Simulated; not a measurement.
# Mn4Ge2O8, PBE: a self-consistent calculation at fixed positions

Program: an electronic-structure code (development build), plane waves with its own PAW datasets. The cell is strained, with displaced atoms. It was generated, and needn't be a real material.

## Input

Lengths are in Å, energies in eV and positions fractional. Keys for the starting density, mixing and convergence are left out.

```yaml
crystal:
  lattice:
    - [5.146093, -0.028475, -0.023312]
    - [-0.050186, 9.240201, 0.046501]
    - [-0.013087, 0.014812, 2.964884]
  atoms:
    - { symbol: Mn, position: [0.03908, 0.322528, 0.496666] }
    - { symbol: Mn, position: [0.969841, 0.69687, 0.517684] }
    - { symbol: Mn, position: [0.585469, 0.169633, 0.434005] }
    - { symbol: Mn, position: [0.424829, 0.83838, 0.558081] }
    - { symbol: Ge, position: [0.024463, 0.00171, 0.061965] }
    - { symbol: Ge, position: [0.52674, 0.523166, 0.011462] }
    - { symbol: O, position: [0.251355, 0.032019, 0.47444] }
    - { symbol: O, position: [0.765636, 0.958581, 0.612552] }
    - { symbol: O, position: [0.753682, 0.450488, 0.525707] }
    - { symbol: O, position: [0.28607, 0.54792, 0.526886] }
    - { symbol: O, position: [0.389688, 0.302369, 0.987706] }
    - { symbol: O, position: [0.631692, 0.670804, 0.97525] }
    - { symbol: O, position: [0.885687, 0.199877, 0.097724] }
    - { symbol: O, position: [0.155286, 0.816848, 0.013841] }
kpoints:
  mp_grid: { grid: [4, 2, 6], shift: [0.0, 0.5, 0.0] }
magnetization:
  spin_polarized: false
scf:
  occupations: { method: fermi_dirac }
  lower_state_search: "off"
hamiltonian:
  pseudopotentials: { kind: paw }
  xc: pbe
basis:
  ecutwfc: 420
```

## Result

- Free energy: -28712.6624 eV per cell, -2050.9045 eV per atom (its zero depends on the PAW datasets)
- Energy extrapolated to zero smearing: -28712.3433 eV per cell
- Valence electrons: 136
- k-points at the start of the run: 24
- Spin: not polarised

Electrons near each atom are the smooth valence density's integral over a sphere (radii in Å: Mn 1.40, Ge 1.40, O 0.95). The spheres may overlap, only waves up to 11 Å⁻¹ are summed, and the values aren't ionic charges.

| Atom | Electrons |
|---|---|
| Mn 1 | 14.86 |
| Mn 2 | 14.42 |
| Mn 3 | 14.72 |
| Mn 4 | 14.76 |
| Ge 5 | 14.45 |
| Ge 6 | 15.39 |
| O 7 | 5.84 |
| O 8 | 5.68 |
| O 9 | 5.72 |
| O 10 | 5.70 |
| O 11 | 5.57 |
| O 12 | 6.07 |
| O 13 | 5.78 |
| O 14 | 5.78 |

Long-wave Fourier components of the smooth valence density, as its integral over the cell times exp(-iG·r), in electrons:

| h k l | d, Å | Re | Im |
|---|---|---|---|
| 0 1 0 | 9.239 | 3.29 | 1.74 |
| 1 0 0 | 5.146 | 1.21 | -0.07 |
| 0 2 0 | 4.620 | -4.04 | -0.50 |
| 1 -1 0 | 4.516 | 2.28 | -2.94 |
| 1 1 0 | 4.475 | 15.5 | -6.31 |
| 1 -2 0 | 3.456 | -19.0 | -5.23 |
| 1 2 0 | 3.419 | 7.51 | 4.55 |
| 0 3 0 | 3.080 | 0.90 | 5.78 |
| 0 0 1 | 2.965 | -21.0 | -2.08 |
| 0 1 1 | 2.831 | -13.0 | -2.64 |
| 0 1 -1 | 2.815 | 8.81 | 5.03 |
| 1 -3 0 | 2.655 | 39.9 | 6.83 |
| 1 3 0 | 2.630 | 42.1 | -11.8 |
| 1 0 -1 | 2.579 | -4.87 | 4.46 |

This state isn't known to be the ground state.
